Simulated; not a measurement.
# Ba2O6NH3Na2Ge2Al2, PBE: a self-consistent calculation at fixed positions

Program: an electronic-structure code (development build), plane waves with its own PAW datasets. The cell is a stack of two films. It was generated, and needn't be a real material.

## Input

Lengths are in Å, energies in eV and positions fractional. Keys for the starting density, mixing and convergence are left out.

```yaml
crystal:
  lattice:
    - [7.632978, 0.168475, -0.057284]
    - [0.087035, 3.920054, 0.081259]
    - [-0.07331, 0.201302, 9.646568]
  atoms:
    - { symbol: Ba, position: [0.653894, 0.514655, 0.118506] }
    - { symbol: Ba, position: [0.151324, 0.522669, 0.294097] }
    - { symbol: O, position: [0.237935, 0.510966, 0.049534] }
    - { symbol: O, position: [0.470474, 0.523303, 0.468852] }
    - { symbol: O, position: [0.745283, 0.515007, 0.377952] }
    - { symbol: "N", position: [0.651404, 0.503433, 0.472119] }
    - { symbol: O, position: [0.93612, 0.010212, 0.191725] }
    - { symbol: O, position: [0.432053, 0.003189, 0.238025] }
    - { symbol: O, position: [0.110151, 0.003597, 0.475629] }
    - { symbol: H, position: [0.000772, 0.018584, 0.110663] }
    - { symbol: H, position: [0.506356, 0.022241, 0.315271] }
    - { symbol: H, position: [0.965825, 0.018623, 0.473038] }
    - { symbol: Na, position: [0.544115, 0.619923, 0.697476] }
    - { symbol: Na, position: [0.244918, 0.129666, 0.589421] }
    - { symbol: Ge, position: [0.247611, 0.618093, 0.878106] }
    - { symbol: Ge, position: [0.795511, 0.120318, 0.858504] }
    - { symbol: Al, position: [0.083458, 0.11512, 0.970865] }
    - { symbol: Al, position: [0.95236, 0.618893, 0.754122] }
kpoints:
  mp_grid: { grid: [3, 5, 2], shift: [0.5, 0.0, 0.0] }
magnetization:
  spin_polarized: false
scf:
  occupations: { method: fermi_dirac }
  lower_state_search: "off"
hamiltonian:
  pseudopotentials: { kind: paw }
  xc: pbe
basis:
  ecutwfc: 420
```

## Result

- Free energy: -28370.2957 eV per cell, -1576.1275 eV per atom (its zero depends on the PAW datasets)
- Energy extrapolated to zero smearing: -28370.2258 eV per cell
- Valence electrons: 116
- k-points at the start of the run: 16
- Spin: not polarised

Electrons near each atom are the smooth valence density's integral over a sphere (radii in Å: Ba 1.40, O 0.95, N 1.02, H 0.66, Na 1.40, Ge 1.40, Al 1.40). The spheres may overlap, only waves up to 11 Å⁻¹ are summed, and the values aren't ionic charges.

| Atom | Electrons |
|---|---|
| Ba 1 | 7.38 |
| Ba 2 | 7.44 |
| O 3 | 5.77 |
| O 4 | 5.76 |
| O 5 | 6.15 |
| N 6 | 6.01 |
| O 7 | 5.82 |
| O 8 | 5.82 |
| O 9 | 5.84 |
| H 10 | 1.27 |
| H 11 | 1.16 |
| H 12 | 0.78 |
| Na 13 | 8.38 |
| Na 14 | 9.58 |
| Ge 15 | 13.79 |
| Ge 16 | 13.06 |
| Al 17 | 2.42 |
| Al 18 | 2.09 |

Long-wave Fourier components of the smooth valence density, as its integral over the cell times exp(-iG·r), in electrons:

| h k l | d, Å | Re | Im |
|---|---|---|---|
| 0 0 1 | 9.639 | 1.86 | -0.61 |
| 1 0 0 | 7.627 | -2.22 | -8.03 |
| 1 0 -1 | 6.030 | 6.80 | 4.16 |
| 1 0 1 | 5.934 | 8.90 | -0.14 |
| 0 0 2 | 4.820 | -0.51 | 12.6 |
| 1 0 -2 | 4.105 | 6.30 | -15.9 |
| 1 0 2 | 4.044 | -2.65 | -1.19 |
| 0 1 0 | 3.915 | -11.9 | 1.57 |
| 2 0 0 | 3.813 | -19.9 | -8.20 |
| 0 1 1 | 3.681 | -1.33 | 2.39 |
| 0 1 -1 | 3.575 | 0.06 | 2.17 |
| 2 0 -1 | 3.566 | -11.7 | 22.4 |
| 1 1 0 | 3.548 | 25.6 | -4.45 |
| 2 0 1 | 3.526 | -15.5 | -2.94 |

This state isn't known to be the ground state.
